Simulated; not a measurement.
# RhF6ZnNa2CdPb, PBE: a self-consistent calculation at fixed positions

Program: an electronic-structure code (development build), plane waves with its own PAW datasets. The cell is a stack of two films. It was generated, and needn't be a real material.

## Input

Lengths are in Å, energies in eV and positions fractional. Keys for the starting density, mixing and convergence are left out.

```yaml
crystal:
  lattice:
    - [5.212636, 0.073475, 0.063907]
    - [-2.457714, -4.470984, 0.037363]
    - [0.109003, -0.135496, 8.910493]
  atoms:
    - { symbol: Rh, position: [0.590495, 0.737664, 0.199218] }
    - { symbol: F, position: [0.298464, 0.486706, 0.308033] }
    - { symbol: F, position: [0.440904, 0.93332, 0.133316] }
    - { symbol: F, position: [0.481273, 0.519882, 0.036096] }
    - { symbol: F, position: [0.015556, 0.07716, 0.087046] }
    - { symbol: F, position: [0.885036, 0.628718, 0.2694] }
    - { symbol: F, position: [0.836909, 0.04698, 0.367142] }
    - { symbol: Zn, position: [0.990995, 0.423413, 0.445643] }
    - { symbol: Na, position: [0.296341, 0.052138, 0.932371] }
    - { symbol: Cd, position: [0.31451, 0.098947, 0.563177] }
    - { symbol: Pb, position: [0.961497, 0.36003, 0.68651] }
    - { symbol: Na, position: [0.660925, 0.742019, 0.825758] }
kpoints:
  mp_grid: { grid: [4, 4, 2], shift: [0.0, 0.5, 0.0] }
magnetization:
  spin_polarized: false
scf:
  occupations: { method: fermi_dirac }
  lower_state_search: "off"
hamiltonian:
  pseudopotentials: { kind: paw }
  xc: pbe
basis:
  ecutwfc: 420
```

## Result

- Free energy: -37699.9610 eV per cell, -3141.6634 eV per atom (its zero depends on the PAW datasets)
- Energy extrapolated to zero smearing: -37699.8759 eV per cell
- Valence electrons: 123
- k-points at the start of the run: 16
- Spin: not polarised

Electrons near each atom are the smooth valence density's integral over a sphere (radii in Å: Rh 1.40, F 0.96, Zn 1.40, Na 1.40, Cd 1.40, Pb 1.40). The spheres may overlap, only waves up to 11 Å⁻¹ are summed, and the values aren't ionic charges.

| Atom | Electrons |
|---|---|
| Rh 1 | 18.23 |
| F 2 | 6.93 |
| F 3 | 6.93 |
| F 4 | 6.83 |
| F 5 | 6.67 |
| F 6 | 6.71 |
| F 7 | 6.73 |
| Zn 8 | 12.23 |
| Na 9 | 8.50 |
| Cd 10 | 18.60 |
| Pb 11 | 12.33 |
| Na 12 | 8.35 |

Long-wave Fourier components of the smooth valence density, as its integral over the cell times exp(-iG·r), in electrons:

| h k l | d, Å | Re | Im |
|---|---|---|---|
| 0 0 1 | 8.905 | -7.22 | -17.1 |
| 1 0 0 | 4.530 | -3.38 | -5.73 |
| 1 -1 0 | 4.456 | 10.5 | 10.7 |
| 0 0 2 | 4.453 | -1.51 | -11.9 |
| 0 1 0 | 4.434 | 4.28 | -1.18 |
| 1 0 1 | 4.098 | -12.6 | 11.9 |
| 0 1 1 | 4.019 | 24.2 | 26.7 |
| 1 -1 1 | 3.993 | 35.1 | -2.50 |
| 1 0 -1 | 3.980 | -28.2 | -0.15 |
| 1 -1 -1 | 3.978 | 1.78 | 11.8 |
| 0 1 -1 | 3.922 | -12.6 | 15.6 |
| 1 0 2 | 3.235 | -8.80 | -12.8 |
| 0 1 2 | 3.192 | 10.8 | -33.6 |
| 1 -1 2 | 3.157 | -7.56 | -20.1 |

This state isn't known to be the ground state.
